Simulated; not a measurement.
# MnF3K, r2SCAN +U: a self-consistent calculation at fixed positions

Program: an electronic-structure code (development build), plane waves with its own PAW datasets. The cell is strained, with displaced atoms. It was generated, and needn't be a real material.

## Input

Lengths are in Å, energies in eV and positions fractional. Keys for the starting density, mixing and convergence are left out.

```yaml
crystal:
  lattice:
    - [4.263265, -0.075123, 0.011948]
    - [-0.075123, 4.218201, -0.050906]
    - [0.011948, -0.050906, 4.194704]
  atoms:
    - { symbol: Mn, position: [0.513379, 0.486519, 0.491895] }
    - { symbol: F, position: [0.016857, 0.489629, 0.514283] }
    - { symbol: F, position: [0.504022, 0.016208, 0.50152] }
    - { symbol: F, position: [0.498897, 0.505938, 0.99296] }
    - { symbol: K, position: [0.007164, 0.994161, 0.01024] }
kpoints:
  mp_grid: { grid: [4, 4, 4], shift: [0.5, 0.5, 0.5] }
magnetization:
  spin_polarized: true
scf:
  occupations: { method: fermi_dirac, width: 0.1084 }
hamiltonian:
  pseudopotentials: { kind: paw }
  xc: r2scan
  hubbard:
    projectors: all-electron-ortho-atomic
    sites: [{ species: Mn, l: d, u_eff: 1.23 }]
basis:
  ecutwfc: 500
```

## Result

- Free energy: -7881.7424 eV per cell, -1576.3485 eV per atom (its zero depends on the PAW datasets)
- Energy extrapolated to zero smearing: -7881.7424 eV per cell
- Valence electrons: 45
- k-points at the start of the run: 32
- Spin: collinear
- Total spin moment of the cell: about 5.0 μB

Electrons near each atom are the smooth valence density's integral over a sphere (radii in Å: Mn 1.40, F 0.96, K 1.40). The spheres may overlap, only waves up to 11 Å⁻¹ are summed, and the values aren't ionic charges. The spin moments are the program's own, from other spheres that don't overlap.

| Atom | Electrons | Spin moment, μB |
|---|---|---|
| Mn 1 | 14.16 | 4.12 |
| F 2 | 6.74 | 0.06 |
| F 3 | 6.76 | 0.06 |
| F 4 | 6.75 | 0.06 |
| K 5 | 7.80 | 0.00 |

Eigenvalues of the Hubbard occupation matrices (spin up; spin down):

- Mn 1 3d: 0.99 0.99 1.00 1.00 1.00; 0.03 0.03 0.03 0.07 0.07

Long-wave Fourier components of the smooth valence density, as its integral over the cell times exp(-iG·r), in electrons:

| h k l | d, Å | Re | Im |
|---|---|---|---|
| 1 0 0 | 4.261 | -11.9 | 0.16 |
| 0 1 0 | 4.215 | -11.9 | -1.60 |
| 0 0 1 | 4.194 | -11.9 | -0.11 |
| 1 -1 0 | 3.051 | 9.85 | -1.40 |
| 0 1 -1 | 3.009 | 9.77 | 2.69 |
| 1 0 1 | 2.997 | 9.87 | -0.29 |
| 1 0 -1 | 2.982 | 9.67 | -1.08 |
| 1 1 0 | 2.945 | 9.72 | 0.72 |
| 0 1 1 | 2.938 | 9.60 | 1.69 |
| 1 -1 1 | 2.492 | 9.54 | -0.02 |
| 1 -1 -1 | 2.443 | 9.69 | 1.94 |
| 1 1 -1 | 2.425 | 9.38 | -0.01 |
| 1 1 1 | 2.395 | 9.21 | -1.96 |
| 2 0 0 | 2.131 | 24.1 | -2.73 |

This state isn't known to be the ground state.
